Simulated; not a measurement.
# BH4GeLi, HSE06: a self-consistent calculation at fixed positions

Program: an electronic-structure code (development build), plane waves with its own PAW datasets. The cell is a known structure type with other elements put in, then strained and with its atoms displaced. It was generated, and needn't be a real material.

## Input

Lengths are in Å, energies in eV and positions fractional. Keys for the starting density, mixing and convergence are left out.

```yaml
crystal:
  lattice:
    - [-0.110598, 4.353866, 0.065917]
    - [4.47603, -0.110598, -0.164193]
    - [2.308571, 2.071108, -3.439122]
  atoms:
    - { symbol: B, position: [0.75164, 0.24385, 0.507661] }
    - { symbol: H, position: [0.42312, 0.272323, 0.744881] }
    - { symbol: H, position: [0.688747, 0.139801, 0.27795] }
    - { symbol: H, position: [0.84173, 0.963702, 0.735778] }
    - { symbol: H, position: [0.033126, 0.575843, 0.260975] }
    - { symbol: Ge, position: [0.002902, 0.000983, 0.994855] }
    - { symbol: Li, position: [0.513008, 0.50838, 0.991617] }
kpoints:
  mp_grid: { grid: [3, 3, 3], shift: [0, 0, 0] }
magnetization:
  spin_polarized: false
scf:
  occupations: { method: fermi_dirac }
hamiltonian:
  pseudopotentials: { kind: paw }
  xc: hse06
basis:
  ecutwfc: 420
```

## Result

The hybrid ran on the mesh above. Its free energy and density were then corrected to a 5×5×5 mesh, by adding the change that a PBE run showed between the two meshes.

- Free energy: -4715.4942 eV per cell, -673.6420 eV per atom (its zero depends on the PAW datasets)
- Valence electrons: 24
- k-points at the start of the run: 14
- Spin: not polarised

Electrons near each atom are the smooth valence density's integral over a sphere (radii in Å: B 1.15, H 0.66, Ge 1.40, Li 1.40). The spheres may overlap, only waves up to 11 Å⁻¹ are summed, and the values aren't ionic charges.

| Atom | Electrons |
|---|---|
| B 1 | 2.91 |
| H 2 | 0.72 |
| H 3 | 0.67 |
| H 4 | 0.75 |
| H 5 | 0.74 |
| Ge 6 | 13.12 |
| Li 7 | 2.68 |

Long-wave Fourier components of the smooth valence density, as its integral over the cell times exp(-iG·r), in electrons:

| h k l | d, Å | Re | Im |
|---|---|---|---|
| 0 1 1 | 3.856 | 9.10 | 3.06 |
| 1 0 0 | 3.704 | 8.90 | 2.61 |
| 1 0 1 | 3.613 | 8.76 | -2.36 |
| 0 1 0 | 3.607 | 9.08 | -2.49 |
| 0 0 1 | 3.382 | 10.4 | 0.52 |
| 1 -1 0 | 3.193 | 9.88 | -0.15 |
| 1 1 1 | 3.042 | 9.82 | -0.05 |
| 1 -1 -1 | 2.410 | 10.9 | -2.28 |
| 1 1 2 | 2.297 | 10.6 | -1.51 |
| 1 -1 1 | 2.243 | 10.5 | 1.69 |
| 0 2 1 | 2.231 | 8.86 | -0.05 |
| 1 1 0 | 2.228 | 10.0 | 1.33 |
| 2 0 1 | 2.174 | 8.61 | -0.28 |
| 0 1 2 | 2.074 | 5.86 | 0.28 |

This state isn't known to be the ground state.
